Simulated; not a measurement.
# As2O6Ca6B2, BLYP: a self-consistent calculation at fixed positions

Program: an electronic-structure code (development build), plane waves with its own PAW datasets. The cell is a known structure type with other elements put in, at an estimated volume, with no exact symmetry. It was generated, and needn't be a real material.

## Input

Lengths are in Å, energies in eV and positions fractional. Keys for the starting density, mixing and convergence are left out.

```yaml
crystal:
  lattice:
    - [5.05211237, -0.01533952, 0.01122491]
    - [-2.53934039, 4.39674638, 0.00417743]
    - [0.02762749, 0.02782394, 12.42025059]
  atoms:
    - { symbol: As, position: [0.001943, 0.992476, 0.000337] }
    - { symbol: As, position: [0.001876, 0.983621, 0.506324] }
    - { symbol: O, position: [0.531068, 0.042226, 0.24775] }
    - { symbol: O, position: [0.483973, 0.525074, 0.749005] }
    - { symbol: O, position: [0.947931, 0.471783, 0.250733] }
    - { symbol: O, position: [0.483146, 0.955307, 0.749827] }
    - { symbol: O, position: [0.53103, 0.478983, 0.248704] }
    - { symbol: O, position: [0.061739, 0.522364, 0.749861] }
    - { symbol: Ca, position: [0.338719, 0.682497, 0.098818] }
    - { symbol: Ca, position: [0.662878, 0.338614, 0.599578] }
    - { symbol: Ca, position: [0.340375, 0.683378, 0.398467] }
    - { symbol: Ca, position: [0.667127, 0.326403, 0.899736] }
    - { symbol: B, position: [0.339142, 0.66968, 0.750344] }
    - { symbol: B, position: [0.654903, 0.324248, 0.245396] }
    - { symbol: Ca, position: [0.020274, 0.997167, 0.251494] }
    - { symbol: Ca, position: [0.991497, 0.991538, 0.746157] }
kpoints:
  mp_grid: { grid: [4, 4, 2], shift: [0.0, 0.5, 0.5] }
magnetization:
  spin_polarized: false
scf:
  occupations: { method: fermi_dirac }
  lower_state_search: "off"
hamiltonian:
  pseudopotentials: { kind: paw }
  xc: blyp
basis:
  ecutwfc: 420
```

## Result

- Free energy: -24419.7324 eV per cell, -1526.2333 eV per atom (its zero depends on the PAW datasets)
- Energy extrapolated to zero smearing: -24419.7324 eV per cell
- Valence electrons: 132
- k-points at the start of the run: 16
- Spin: not polarised

Electrons near each atom are the smooth valence density's integral over a sphere (radii in Å: As 1.40, O 0.95, Ca 1.40, B 1.15). The spheres may overlap, only waves up to 11 Å⁻¹ are summed, and the values aren't ionic charges.

| Atom | Electrons |
|---|---|
| As 1 | 14.12 |
| As 2 | 14.14 |
| O 3 | 6.04 |
| O 4 | 6.00 |
| O 5 | 5.98 |
| O 6 | 6.02 |
| O 7 | 6.04 |
| O 8 | 6.06 |
| Ca 9 | 8.41 |
| Ca 10 | 8.42 |
| Ca 11 | 8.40 |
| Ca 12 | 8.40 |
| B 13 | 7.36 |
| B 14 | 7.28 |
| Ca 15 | 8.50 |
| Ca 16 | 8.51 |

Long-wave Fourier components of the smooth valence density, as its integral over the cell times exp(-iG·r), in electrons:

| h k l | d, Å | Re | Im |
|---|---|---|---|
| 0 0 1 | 12.420 | -0.08 | 0.54 |
| 0 0 2 | 6.210 | -18.3 | -1.72 |
| 1 -1 0 | 4.390 | 11.4 | -3.02 |
| 0 1 0 | 4.389 | 13.6 | 3.03 |
| 1 0 0 | 4.367 | 11.1 | 0.01 |
| 0 1 1 | 4.144 | 5.42 | -1.23 |
| 1 -1 1 | 4.141 | 2.75 | 2.27 |
| 0 0 3 | 4.140 | 0.73 | 1.38 |
| 1 -1 -1 | 4.137 | -4.32 | -0.32 |
| 0 1 -1 | 4.132 | -4.98 | -0.58 |
| 1 0 1 | 4.128 | -5.74 | 0.49 |
| 1 0 -1 | 4.112 | 5.30 | -0.46 |
| 0 1 2 | 3.592 | 18.1 | 0.66 |
| 1 -1 2 | 3.588 | 16.9 | -3.59 |

This state isn't known to be the ground state.
